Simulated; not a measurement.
# Rb2Na2F8, a composed functional: a self-consistent calculation at fixed positions

Program: an electronic-structure code (development build), plane waves with its own PAW datasets. The cell is a known structure type with other elements put in, at an estimated volume. It was generated, and needn't be a real material.

## Input

Lengths are in Å, energies in eV and positions fractional. Keys for the starting density, mixing and convergence are left out.

```yaml
crystal:
  lattice:
    - [0.0, 6.051412, 0.0]
    - [6.051412, 0.0, 0.0]
    - [3.025706, 3.025706, -5.441272]
  atoms:
    - { symbol: Rb, position: [0.0, 0.0, 0.0] }
    - { symbol: Rb, position: [0.5, 0.5, 0.0] }
    - { symbol: Na, position: [0.75, 0.25, 0.5] }
    - { symbol: Na, position: [0.25, 0.75, 0.5] }
    - { symbol: F, position: [0.808, 0.308, 0.706] }
    - { symbol: F, position: [0.308, 0.486, 0.706] }
    - { symbol: F, position: [0.486, 0.986, 0.706] }
    - { symbol: F, position: [0.986, 0.808, 0.706] }
    - { symbol: F, position: [0.692, 0.514, 0.294] }
    - { symbol: F, position: [0.192, 0.692, 0.294] }
    - { symbol: F, position: [0.014, 0.192, 0.294] }
    - { symbol: F, position: [0.514, 0.014, 0.294] }
kpoints:
  mp_grid: { grid: [4, 4, 4], shift: [0.0, 0.0, 0.0] }
magnetization:
  spin_polarized: false
scf:
  occupations: { method: fermi_dirac }
  lower_state_search: "off"
hamiltonian:
  pseudopotentials: { kind: paw }
  xc: { exchange: { slater: 0.64, pbe: 0.36 }, correlation: lda }
basis:
  ecutwfc: 420
```

## Result

- Free energy: -15807.8831 eV per cell, -1317.3236 eV per atom (its zero depends on the PAW datasets)
- Energy extrapolated to zero smearing: -15807.4336 eV per cell
- Valence electrons: 92
- k-points at the start of the run: 13
- Spin: not polarised

Electrons near each atom are the smooth valence density's integral over a sphere (radii in Å: Rb 1.40, Na 1.40, F 0.96). The spheres may overlap, only waves up to 11 Å⁻¹ are summed, and the values aren't ionic charges.

| Atom | Electrons |
|---|---|
| Rb 1 | 7.47 |
| Rb 2 | 7.47 |
| Na 3 | 10.76 |
| Na 4 | 10.76 |
| F 5 | 6.53 |
| F 6 | 6.53 |
| F 7 | 6.53 |
| F 8 | 6.53 |
| F 9 | 6.53 |
| F 10 | 6.53 |
| F 11 | 6.53 |
| F 12 | 6.53 |

Long-wave Fourier components of the smooth valence density, as its integral over the cell times exp(-iG·r), in electrons:

| h k l | d, Å | Re | Im |
|---|---|---|---|
| 0 0 1 | 5.441 | -16.6 | 0.00 |
| 1 1 1 | 4.279 | -17.2 | 0.00 |
| 1 -1 0 | 4.279 | -17.2 | 0.00 |
| 1 1 0 | 3.364 | 27.1 | 0.00 |
| 1 1 2 | 3.364 | 27.1 | 0.00 |
| 1 -1 1 | 3.364 | 27.1 | 0.00 |
| 1 -1 -1 | 3.364 | 27.1 | 0.00 |
| 0 2 1 | 3.026 | 2.84 | 0.00 |
| 2 0 1 | 3.026 | 2.84 | 0.00 |
| 0 0 2 | 2.721 | -14.8 | 0.00 |
| 0 2 0 | 2.644 | -0.94 | 0.00 |
| 0 2 2 | 2.644 | -0.94 | 0.00 |
| 2 0 0 | 2.644 | -0.94 | 0.00 |
| 2 0 2 | 2.644 | -0.94 | 0.00 |

This state isn't known to be the ground state.
